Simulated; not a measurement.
# K2In2Si2O8, PBE: a self-consistent calculation at fixed positions

Program: an electronic-structure code (development build), plane waves with its own PAW datasets. The cell is a known structure type with other elements put in, at an estimated volume. It was generated, and needn't be a real material.

## Input

Lengths are in Å, energies in eV and positions fractional. Keys for the starting density, mixing and convergence are left out.

```yaml
crystal:
  lattice:
    - [5.388504, 0.0, 0.0]
    - [-2.694252, 4.666582, 0.0]
    - [0.0, 0.0, 9.08678]
  atoms:
    - { symbol: K, position: [0.0, 0.0, 0.25] }
    - { symbol: K, position: [0.0, 0.0, 0.75] }
    - { symbol: In, position: [0.33333, 0.66667, 0.061] }
    - { symbol: In, position: [0.66666, 0.33333, 0.561] }
    - { symbol: Si, position: [0.33333, 0.66667, 0.443] }
    - { symbol: Si, position: [0.66666, 0.33333, 0.943] }
    - { symbol: O, position: [0.33333, 0.66667, 0.241] }
    - { symbol: O, position: [0.66666, 0.33333, 0.741] }
    - { symbol: O, position: [0.6027, 0.0119, 0.997] }
    - { symbol: O, position: [0.5908, 0.6027, 0.497] }
    - { symbol: O, position: [0.9881, 0.5908, 0.997] }
    - { symbol: O, position: [0.3973, 0.9881, 0.497] }
    - { symbol: O, position: [0.4092, 0.3973, 0.997] }
    - { symbol: O, position: [0.0119, 0.4092, 0.497] }
kpoints:
  mp_grid: { grid: [4, 4, 2], shift: [0.0, 0.0, 0.0] }
magnetization:
  spin_polarized: false
scf:
  occupations: { method: methfessel_paxton, width: 0.0576 }
  lower_state_search: "off"
hamiltonian:
  pseudopotentials: { kind: paw }
  xc: pbe
basis:
  ecutwfc: 420
```

## Result

- Free energy: -20080.9176 eV per cell, -1434.3513 eV per atom (its zero depends on the PAW datasets)
- Energy extrapolated to zero smearing: -20080.9176 eV per cell
- Valence electrons: 100
- k-points at the start of the run: 8
- Spin: not polarised

Electrons near each atom are the smooth valence density's integral over a sphere (radii in Å: K 1.40, In 1.40, Si 1.40, O 0.95). The spheres may overlap, only waves up to 11 Å⁻¹ are summed, and the values aren't ionic charges.

| Atom | Electrons |
|---|---|
| K 1 | 7.79 |
| K 2 | 7.79 |
| In 3 | 14.07 |
| In 4 | 14.07 |
| Si 5 | 6.12 |
| Si 6 | 6.12 |
| O 7 | 6.01 |
| O 8 | 6.01 |
| O 9 | 5.94 |
| O 10 | 5.94 |
| O 11 | 5.94 |
| O 12 | 5.94 |
| O 13 | 5.94 |
| O 14 | 5.94 |

Long-wave Fourier components of the smooth valence density, as its integral over the cell times exp(-iG·r), in electrons:

| h k l | d, Å | Re | Im |
|---|---|---|---|
| 0 1 0 | 4.667 | -11.1 | 0.00 |
| 1 0 0 | 4.667 | -11.1 | 0.00 |
| 1 -1 0 | 4.667 | -11.1 | 0.00 |
| 0 0 2 | 4.543 | 25.7 | -10.9 |
| 0 1 1 | 4.151 | 16.4 | 11.2 |
| 0 1 -1 | 4.151 | -16.4 | 11.2 |
| 1 0 1 | 4.151 | -16.4 | -11.2 |
| 1 0 -1 | 4.151 | 16.4 | -11.2 |
| 1 -1 1 | 4.151 | 16.4 | 11.2 |
| 1 -1 -1 | 4.151 | -16.4 | 11.2 |
| 0 1 2 | 3.255 | -18.7 | 5.15 |
| 0 1 -2 | 3.255 | -18.7 | -5.15 |
| 1 0 2 | 3.255 | -18.7 | 5.15 |
| 1 0 -2 | 3.255 | -18.7 | -5.15 |

This state isn't known to be the ground state.
